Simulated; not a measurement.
# Cl6Pr2Fe2Nb2O8, PBE: a self-consistent calculation at fixed positions

Program: an electronic-structure code (development build), plane waves with its own PAW datasets. The cell is a stack of two films. It was generated, and needn't be a real material.

## Input

Lengths are in Å, energies in eV and positions fractional. Keys for the starting density, mixing and convergence are left out.

```yaml
crystal:
  lattice:
    - [7.207483, 0.100176, -0.016477]
    - [2.78625, -6.344497, 0.054306]
    - [-0.019628, -0.080626, 8.355929]
  atoms:
    - { symbol: Cl, position: [0.626531, 0.457929, 0.140002] }
    - { symbol: Cl, position: [0.924177, 0.08558, 0.399253] }
    - { symbol: Cl, position: [0.852335, 0.797309, 0.133476] }
    - { symbol: Cl, position: [0.46494, 0.862651, 0.409174] }
    - { symbol: Cl, position: [0.15276, 0.248601, 0.1437] }
    - { symbol: Cl, position: [0.270998, 0.547728, 0.430106] }
    - { symbol: Pr, position: [0.226974, 0.806229, 0.119366] }
    - { symbol: Pr, position: [0.874533, 0.504355, 0.410123] }
    - { symbol: Fe, position: [0.711813, 0.483053, 0.834083] }
    - { symbol: Fe, position: [0.30184, 0.754985, 0.712794] }
    - { symbol: Nb, position: [0.250055, 0.334007, 0.819934] }
    - { symbol: Nb, position: [0.716833, 0.945989, 0.727238] }
    - { symbol: O, position: [0.334716, 0.621982, 0.883204] }
    - { symbol: O, position: [0.604744, 0.660893, 0.683279] }
    - { symbol: O, position: [0.678263, 0.79473, 0.923061] }
    - { symbol: O, position: [0.256691, 0.469658, 0.620036] }
    - { symbol: O, position: [0.609053, 0.217078, 0.811449] }
    - { symbol: O, position: [0.345348, 0.016608, 0.757557] }
    - { symbol: O, position: [0.977581, 0.3673, 0.832714] }
    - { symbol: O, position: [0.981204, 0.88984, 0.710508] }
kpoints:
  mp_grid: { grid: [3, 3, 2], shift: [0.0, 0.5, 0.5] }
magnetization:
  spin_polarized: false
scf:
  occupations: { method: fermi_dirac }
  lower_state_search: "off"
hamiltonian:
  pseudopotentials: { kind: paw }
  xc: pbe
basis:
  ecutwfc: 420
```

## Result

- Free energy: -42957.1822 eV per cell, -2147.8591 eV per atom (its zero depends on the PAW datasets)
- Energy extrapolated to zero smearing: -42956.5128 eV per cell
- Valence electrons: 174
- k-points at the start of the run: 9
- Spin: not polarised

Electrons near each atom are the smooth valence density's integral over a sphere (radii in Å: Cl 1.28, Pr 1.40, Fe 1.40, Nb 1.40, O 0.95). The spheres may overlap, only waves up to 11 Å⁻¹ are summed, and the values aren't ionic charges.

| Atom | Electrons |
|---|---|
| Cl 1 | 6.20 |
| Cl 2 | 6.20 |
| Cl 3 | 6.23 |
| Cl 4 | 6.19 |
| Cl 5 | 6.21 |
| Cl 6 | 6.56 |
| Pr 7 | 10.30 |
| Pr 8 | 10.25 |
| Fe 9 | 16.46 |
| Fe 10 | 16.45 |
| Nb 11 | 11.53 |
| Nb 12 | 11.89 |
| O 13 | 5.77 |
| O 14 | 5.68 |
| O 15 | 5.54 |
| O 16 | 5.80 |
| O 17 | 5.66 |
| O 18 | 5.57 |
| O 19 | 5.72 |
| O 20 | 5.69 |

Long-wave Fourier components of the smooth valence density, as its integral over the cell times exp(-iG·r), in electrons:

| h k l | d, Å | Re | Im |
|---|---|---|---|
| 0 0 1 | 8.355 | 9.00 | 48.8 |
| 1 0 0 | 6.639 | -6.50 | -4.64 |
| 0 1 0 | 6.382 | -20.1 | 24.9 |
| 1 1 0 | 5.887 | 6.93 | -14.5 |
| 1 0 -1 | 5.228 | -5.31 | 23.0 |
| 1 0 1 | 5.168 | -3.74 | -15.7 |
| 0 1 1 | 5.119 | -8.61 | -8.54 |
| 0 1 -1 | 5.025 | 1.17 | 0.54 |
| 1 1 1 | 4.828 | -2.26 | -3.59 |
| 1 1 -1 | 4.796 | 2.92 | -5.25 |
| 0 0 2 | 4.177 | -40.4 | 14.2 |
| 1 -1 0 | 3.904 | -2.93 | 10.6 |
| 2 1 0 | 3.568 | 4.16 | -7.89 |
| 1 -1 -1 | 3.562 | 17.2 | -10.1 |

This state isn't known to be the ground state.
